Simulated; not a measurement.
# B2Ag, r2SCAN: a self-consistent calculation at fixed positions

Program: an electronic-structure code (development build), plane waves with its own PAW datasets. The cell is strained, with displaced atoms. It was generated, and needn't be a real material.

## Input

Lengths are in Å, energies in eV and positions fractional. Keys for the starting density, mixing and convergence are left out.

```yaml
crystal:
  lattice:
    - [2.95543, 0.016644, 0.084942]
    - [-1.463301, 2.589762, -0.059635]
    - [0.091738, -0.021405, 3.065599]
  atoms:
    - { symbol: B, position: [0.331675, 0.669739, 0.481289] }
    - { symbol: B, position: [0.642949, 0.298271, 0.482993] }
    - { symbol: Ag, position: [0.042588, 0.95316, 0.962838] }
kpoints:
  mp_grid: { grid: [7, 7, 6], shift: [0.5, 0.0, 0.5] }
magnetization:
  spin_polarized: false
scf:
  occupations: { method: fermi_dirac }
  lower_state_search: "off"
hamiltonian:
  pseudopotentials: { kind: paw }
  xc: r2scan
basis:
  ecutwfc: 500
```

## Result

- Free energy: -7912.9438 eV per cell, -2637.6479 eV per atom (its zero depends on the PAW datasets)
- Energy extrapolated to zero smearing: -7912.9320 eV per cell
- Valence electrons: 25
- k-points at the start of the run: 147
- Spin: not polarised

Electrons near each atom are the smooth valence density's integral over a sphere (radii in Å: B 1.15, Ag 1.40). The spheres may overlap, only waves up to 11 Å⁻¹ are summed, and the values aren't ionic charges.

| Atom | Electrons |
|---|---|
| B 1 | 3.75 |
| B 2 | 3.70 |
| Ag 3 | 18.98 |

Long-wave Fourier components of the smooth valence density, as its integral over the cell times exp(-iG·r), in electrons:

| h k l | d, Å | Re | Im |
|---|---|---|---|
| 0 0 1 | 3.062 | 9.36 | 2.62 |
| 0 1 0 | 2.598 | 9.88 | 3.18 |
| 1 0 0 | 2.579 | 9.47 | -3.07 |
| 1 -1 0 | 2.553 | 8.13 | -5.88 |
| 1 -1 1 | 2.019 | 8.69 | -2.70 |
| 1 0 1 | 2.017 | 9.16 | -0.17 |
| 0 1 -1 | 1.995 | 8.74 | 0.51 |
| 0 1 1 | 1.967 | 7.45 | 4.22 |
| 1 0 -1 | 1.931 | 7.58 | -3.88 |
| 1 -1 -1 | 1.907 | 5.99 | -5.70 |
| 0 0 2 | 1.531 | 5.12 | 2.47 |
| 1 1 0 | 1.501 | 4.97 | 0.13 |
| 1 -2 0 | 1.486 | 3.13 | -3.69 |
| 2 -1 0 | 1.476 | 3.28 | -3.57 |

This state isn't known to be the ground state.
